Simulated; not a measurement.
# Yb2In2V4, r2SCAN +U: a self-consistent calculation at fixed positions

Program: an electronic-structure code (development build), plane waves with its own PAW datasets. The cell is a known structure type with other elements put in, at an estimated volume. It was generated, and needn't be a real material.

## Input

Lengths are in Å, energies in eV and positions fractional. Keys for the starting density, mixing and convergence are left out.

```yaml
crystal:
  lattice:
    - [2.19619605, 3.80391826, 0.0]
    - [-2.19619605, 3.80391826, 0.0]
    - [0.0, 0.0, 8.84625545]
  atoms:
    - { symbol: Yb, position: [0.3333, 0.3334, 0.25] }
    - { symbol: Yb, position: [0.6666, 0.6667, 0.75] }
    - { symbol: In, position: [0.0, 0.0, 0.0] }
    - { symbol: In, position: [0.0, 0.0, 0.5] }
    - { symbol: V, position: [0.3333, 0.3334, 0.5773] }
    - { symbol: V, position: [0.6666, 0.6667, 0.0773] }
    - { symbol: V, position: [0.3333, 0.3334, 0.9227] }
    - { symbol: V, position: [0.6667, 0.6667, 0.4227] }
kpoints:
  mp_grid: { grid: [5, 5, 2], shift: [0.0, 0.0, 0.0] }
magnetization:
  spin_polarized: true
scf:
  occupations: { method: fermi_dirac }
hamiltonian:
  pseudopotentials: { kind: paw }
  xc: r2scan
  hubbard:
    projectors: all-electron-ortho-atomic
    sites:
      - { species: V, l: d, u_eff: 2.58 }
      - { species: Yb, l: f, u_eff: 6.6 }
basis:
  ecutwfc: 500
```

## Result

- Free energy: -50491.6738 eV per cell, -6311.4592 eV per atom (its zero depends on the PAW datasets)
- Energy extrapolated to zero smearing: -50491.5744 eV per cell
- Valence electrons: 126
- k-points at the start of the run: 26
- Spin: collinear
- Total spin moment of the cell: about 0.0 μB

Electrons near each atom are the smooth valence density's integral over a sphere (radii in Å: Yb 1.40, In 1.40, V 1.40). The spheres may overlap, only waves up to 11 Å⁻¹ are summed, and the values aren't ionic charges. The spin moments are the program's own, from other spheres that don't overlap.

| Atom | Electrons | Spin moment, μB |
|---|---|---|
| Yb 1 | 22.34 | 0.00 |
| Yb 2 | 22.34 | 0.00 |
| In 3 | 11.95 | 0.00 |
| In 4 | 11.95 | 0.00 |
| V 5 | 12.34 | -2.80 |
| V 6 | 12.34 | -2.80 |
| V 7 | 12.34 | 2.80 |
| V 8 | 12.34 | 2.80 |

Long-wave Fourier components of the smooth valence density, as its integral over the cell times exp(-iG·r), in electrons:

| h k l | d, Å | Re | Im |
|---|---|---|---|
| 0 0 2 | 4.423 | 4.02 | 0.00 |
| 0 1 0 | 3.804 | -20.0 | 0.01 |
| 1 0 0 | 3.804 | -20.0 | -0.01 |
| 1 1 0 | 3.804 | -20.0 | 0.00 |
| 1 0 1 | 3.494 | -16.1 | -0.01 |
| 1 0 -1 | 3.494 | 16.1 | 0.01 |
| 0 1 1 | 3.494 | -16.1 | 0.01 |
| 0 1 -1 | 3.494 | 16.1 | -0.01 |
| 1 1 1 | 3.494 | 16.1 | 0.00 |
| 1 1 -1 | 3.494 | -16.1 | -0.01 |
| 1 0 2 | 2.884 | 21.5 | 0.01 |
| 1 0 -2 | 2.884 | 21.5 | 0.00 |
| 0 1 2 | 2.884 | 21.5 | 0.00 |
| 0 1 -2 | 2.884 | 21.5 | 0.00 |

This state isn't known to be the ground state.
